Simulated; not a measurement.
# Zn4Si2O7N, PBE: a self-consistent calculation at fixed positions

Program: an electronic-structure code (development build), plane waves with its own PAW datasets. The cell is a crystal's, with a point defect. It was generated, and needn't be a real material.

## Input

Lengths are in Å, energies in eV and positions fractional. Keys for the starting density, mixing and convergence are left out.

```yaml
crystal:
  lattice:
    - [-3.553276, 3.557308, 3.303457]
    - [3.55179, -3.559511, 3.304235]
    - [3.571033, 3.577268, -3.305846]
  atoms:
    - { symbol: Zn, position: [0.372048, 0.281027, 0.40499] }
    - { symbol: Zn, position: [0.713234, 0.126073, 0.094329] }
    - { symbol: Zn, position: [0.874835, 0.967869, 0.583419] }
    - { symbol: Zn, position: [0.025807, 0.621059, 0.898432] }
    - { symbol: Si, position: [0.510367, 0.504759, 0.008056] }
    - { symbol: Si, position: [0.255394, 0.75885, 0.50038] }
    - { symbol: O, position: [0.62395, 0.443761, 0.797014] }
    - { symbol: O, position: [0.561287, 0.366227, 0.182146] }
    - { symbol: O, position: [0.646275, 0.826459, 0.202174] }
    - { symbol: O, position: [0.168705, 0.376456, 0.80667] }
    - { symbol: O, position: [0.137006, 0.429299, 0.331853] }
    - { symbol: "N", position: [0.19016, 0.870911, 0.298856] }
    - { symbol: O, position: [0.105676, 0.804899, 0.683101] }
    - { symbol: O, position: [0.578871, 0.897412, 0.705688] }
kpoints:
  mp_grid: { grid: [4, 4, 4], shift: [0.5, 0.5, 0.0] }
magnetization:
  spin_polarized: false
scf:
  occupations: { method: fermi_dirac }
  lower_state_search: "off"
hamiltonian:
  pseudopotentials: { kind: paw }
  xc: pbe
basis:
  ecutwfc: 420
```

## Result

- Free energy: -18908.9474 eV per cell, -1350.6391 eV per atom (its zero depends on the PAW datasets)
- Energy extrapolated to zero smearing: -18908.8637 eV per cell
- Valence electrons: 103
- k-points at the start of the run: 32
- Spin: not polarised

Electrons near each atom are the smooth valence density's integral over a sphere (radii in Å: Zn 1.40, Si 1.40, O 0.95, N 1.02). The spheres may overlap, only waves up to 11 Å⁻¹ are summed, and the values aren't ionic charges.

| Atom | Electrons |
|---|---|
| Zn 1 | 11.53 |
| Zn 2 | 11.38 |
| Zn 3 | 11.47 |
| Zn 4 | 11.57 |
| Si 5 | 7.31 |
| Si 6 | 7.24 |
| O 7 | 5.83 |
| O 8 | 5.89 |
| O 9 | 5.85 |
| O 10 | 5.77 |
| O 11 | 5.82 |
| N 12 | 4.97 |
| O 13 | 5.82 |
| O 14 | 5.82 |

Long-wave Fourier components of the smooth valence density, as its integral over the cell times exp(-iG·r), in electrons:

| h k l | d, Å | Re | Im |
|---|---|---|---|
| 0 0 1 | 5.053 | -1.02 | 1.07 |
| 1 -1 0 | 5.028 | 0.56 | 0.67 |
| 0 1 -1 | 4.849 | 1.87 | 1.48 |
| 1 0 0 | 4.846 | 0.62 | 2.30 |
| 1 0 -1 | 4.845 | -1.01 | -1.43 |
| 0 1 0 | 4.843 | -0.22 | -1.46 |
| 1 -1 1 | 3.567 | -16.8 | -3.04 |
| 1 -1 -1 | 3.561 | -18.8 | 0.38 |
| 1 1 -1 | 3.304 | -0.41 | -0.88 |
| 0 1 -2 | 2.878 | -0.06 | 22.4 |
| 1 0 1 | 2.876 | -1.91 | 23.7 |
| 1 0 -2 | 2.876 | -20.9 | -2.98 |
| 0 1 1 | 2.874 | -22.2 | -1.81 |
| 1 -2 1 | 2.868 | -21.7 | -3.38 |

This state isn't known to be the ground state.
